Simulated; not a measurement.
# Ge6Lu6Ir4, PBE: a self-consistent calculation at fixed positions

Program: an electronic-structure code (development build), plane waves with its own PAW datasets. The cell is a slab in vacuum. It was generated, and needn't be a real material.

## Input

Lengths are in Å, energies in eV and positions fractional. Keys for the starting density, mixing and convergence are left out.

```yaml
crystal:
  lattice:
    - [4.265691, 0.0, 0.0]
    - [0.522427, -13.647586, 0.0]
    - [0.0, 0.0, 14.509924]
  atoms:
    - { symbol: Ge, position: [0.903291, 0.760101, 0.042266] }
    - { symbol: Ge, position: [0.381678, 0.252907, 0.167665] }
    - { symbol: Lu, position: [0.873171, 0.898997, 0.328054] }
    - { symbol: Lu, position: [0.895503, 0.383908, 0.217495] }
    - { symbol: Lu, position: [0.876792, 0.111063, 0.218029] }
    - { symbol: Lu, position: [0.889914, 0.60887, 0.335346] }
    - { symbol: Ir, position: [0.892441, 0.897258, 0.13554] }
    - { symbol: Ir, position: [0.362832, 0.396808, 0.071355] }
    - { symbol: Ir, position: [0.40344, 0.092465, 0.071683] }
    - { symbol: Ir, position: [0.889743, 0.599766, 0.133482] }
    - { symbol: Ge, position: [0.374385, 0.967153, 0.198815] }
    - { symbol: Ge, position: [0.895277, 0.471098, 0.00438] }
    - { symbol: Ge, position: [0.892179, 0.039691, 0.001897] }
    - { symbol: Ge, position: [0.387071, 0.556741, 0.195018] }
    - { symbol: Lu, position: [0.378473, 0.762376, 0.165809] }
    - { symbol: Lu, position: [0.908334, 0.258193, 0.036297] }
kpoints:
  mp_grid: { grid: [4, 2, 1], shift: [0.0, 0.5, 0.0] }
magnetization:
  spin_polarized: false
scf:
  occupations: { method: fermi_dirac }
  lower_state_search: "off"
hamiltonian:
  pseudopotentials: { kind: paw }
  xc: pbe
basis:
  ecutwfc: 420
```

## Result

- Free energy: -161906.4420 eV per cell, -10119.1526 eV per atom (its zero depends on the PAW datasets)
- Energy extrapolated to zero smearing: -161906.2293 eV per cell
- Valence electrons: 302
- k-points at the start of the run: 4
- Spin: not polarised

Electrons near each atom are the smooth valence density's integral over a sphere (radii in Å: Ge 1.40, Lu 1.40, Ir 1.40). The spheres may overlap, only waves up to 11 Å⁻¹ are summed, and the values aren't ionic charges.

| Atom | Electrons |
|---|---|
| Ge 1 | 13.11 |
| Ge 2 | 13.33 |
| Lu 3 | 22.76 |
| Lu 4 | 22.87 |
| Lu 5 | 22.88 |
| Lu 6 | 22.69 |
| Ir 7 | 16.21 |
| Ir 8 | 16.08 |
| Ir 9 | 16.07 |
| Ir 10 | 16.14 |
| Ge 11 | 13.32 |
| Ge 12 | 12.97 |
| Ge 13 | 12.98 |
| Ge 14 | 13.30 |
| Lu 15 | 22.98 |
| Lu 16 | 22.94 |

Long-wave Fourier components of the smooth valence density, as its integral over the cell times exp(-iG·r), in electrons:

| h k l | d, Å | Re | Im |
|---|---|---|---|
| 0 0 1 | 14.510 | 131 | -198 |
| 0 1 0 | 13.648 | 3.34 | 0.20 |
| 0 1 1 | 9.941 | 15.9 | -36.4 |
| 0 1 -1 | 9.941 | -14.1 | -29.3 |
| 0 0 2 | 7.255 | -31.4 | -98.9 |
| 0 2 0 | 6.824 | 10.9 | 3.66 |
| 0 1 2 | 6.406 | -26.1 | -26.3 |
| 0 1 -2 | 6.406 | 17.6 | -23.6 |
| 0 2 1 | 6.175 | -8.55 | -3.90 |
| 0 2 -1 | 6.175 | -12.8 | 13.5 |
| 0 2 2 | 4.971 | -8.20 | 23.0 |
| 0 2 -2 | 4.971 | -18.5 | -21.4 |
| 0 0 3 | 4.837 | -3.38 | -16.8 |
| 0 1 3 | 4.559 | 5.76 | 1.48 |

This state isn't known to be the ground state.
